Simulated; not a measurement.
# N2FeSi2, PBE with spin-orbit coupling: a self-consistent calculation at fixed positions

Program: an electronic-structure code (development build), plane waves with its own PAW datasets. The cell is a known structure type with other elements put in, then strained and with its atoms displaced. It was generated, and needn't be a real material.

## Input

Lengths are in Å, energies in eV and positions fractional. Keys for the starting density, mixing and convergence are left out.

```yaml
crystal:
  lattice:
    - [0.058007, 3.721807, 0.019463]
    - [3.654298, 0.058007, 0.187376]
    - [1.640089, 1.867465, -4.042686]
  atoms:
    - { symbol: "N", position: [0.777914, 0.260835, 0.495125] }
    - { symbol: "N", position: [0.23235, 0.747689, 0.519897] }
    - { symbol: Fe, position: [0.005968, 0.007818, 0.002834], spin: 4, spin_axis: [0.3456, 0.39352, -0.85188] }
    - { symbol: Si, position: [0.404745, 0.397191, 0.262405] }
    - { symbol: Si, position: [0.573876, 0.608977, 0.755346] }
kpoints:
  mp_grid: { grid: [5, 5, 4], shift: [0.5, 0.0, 0.5] }
magnetization:
  noncollinear: true
  spin_orbit: true
scf:
  occupations: { method: fermi_dirac }
hamiltonian:
  pseudopotentials: { kind: paw_fr }
  xc: pbe
basis:
  ecutwfc: 420
```

## Result

- Free energy: -6516.2825 eV per cell, -1303.2565 eV per atom (its zero depends on the PAW datasets)
- Energy extrapolated to zero smearing: -6516.2257 eV per cell
- Valence electrons: 34
- k-points at the start of the run: 100
- Spin: spinor wavefunctions
- Total spin moment of the cell: about (2.8, 0.6, -1.2) μB

Electrons near each atom are the smooth valence density's integral over a sphere (radii in Å: N 1.02, Fe 1.40, Si 1.40). The spheres may overlap, only waves up to 11 Å⁻¹ are summed, and the values aren't ionic charges. The spin moments are the program's own, under a smooth weight round each atom that overlaps its neighbours', so an atom can show some of a neighbour's spin and they needn't add up to the total.

| Atom | Electrons | Spin moment (x, y, z), μB |
|---|---|---|
| N 1 | 4.81 | 0.07, 0.01, -0.03 |
| N 2 | 4.83 | 0.07, 0.02, -0.03 |
| Fe 3 | 15.17 | 2.50, 0.55, -1.11 |
| Si 4 | 3.92 | 0.00, 0.00, 0.00 |
| Si 5 | 3.97 | 0.00, 0.00, 0.00 |

Long-wave Fourier components of the smooth valence density, as its integral over the cell times exp(-iG·r), in electrons:

| h k l | d, Å | Re | Im |
|---|---|---|---|
| 0 0 1 | 4.130 | 5.00 | 0.16 |
| 0 1 0 | 3.464 | 9.55 | -0.54 |
| 1 0 0 | 3.402 | 10.7 | -0.67 |
| 1 0 1 | 3.382 | 10.2 | -0.66 |
| 0 1 1 | 3.210 | 9.95 | -0.66 |
| 1 1 1 | 2.642 | 5.67 | -0.46 |
| 1 -1 0 | 2.562 | 5.56 | 0.26 |
| 0 1 -1 | 2.313 | 10.5 | -0.29 |
| 1 1 0 | 2.312 | 15.0 | -1.12 |
| 1 -1 1 | 2.245 | 14.3 | -0.33 |
| 1 0 -1 | 2.222 | 8.26 | -0.19 |
| 1 0 2 | 2.204 | 9.40 | -0.68 |
| 1 1 2 | 2.148 | 13.6 | -1.83 |
| 1 -1 -1 | 2.115 | 13.5 | 0.45 |

This state isn't known to be the ground state.
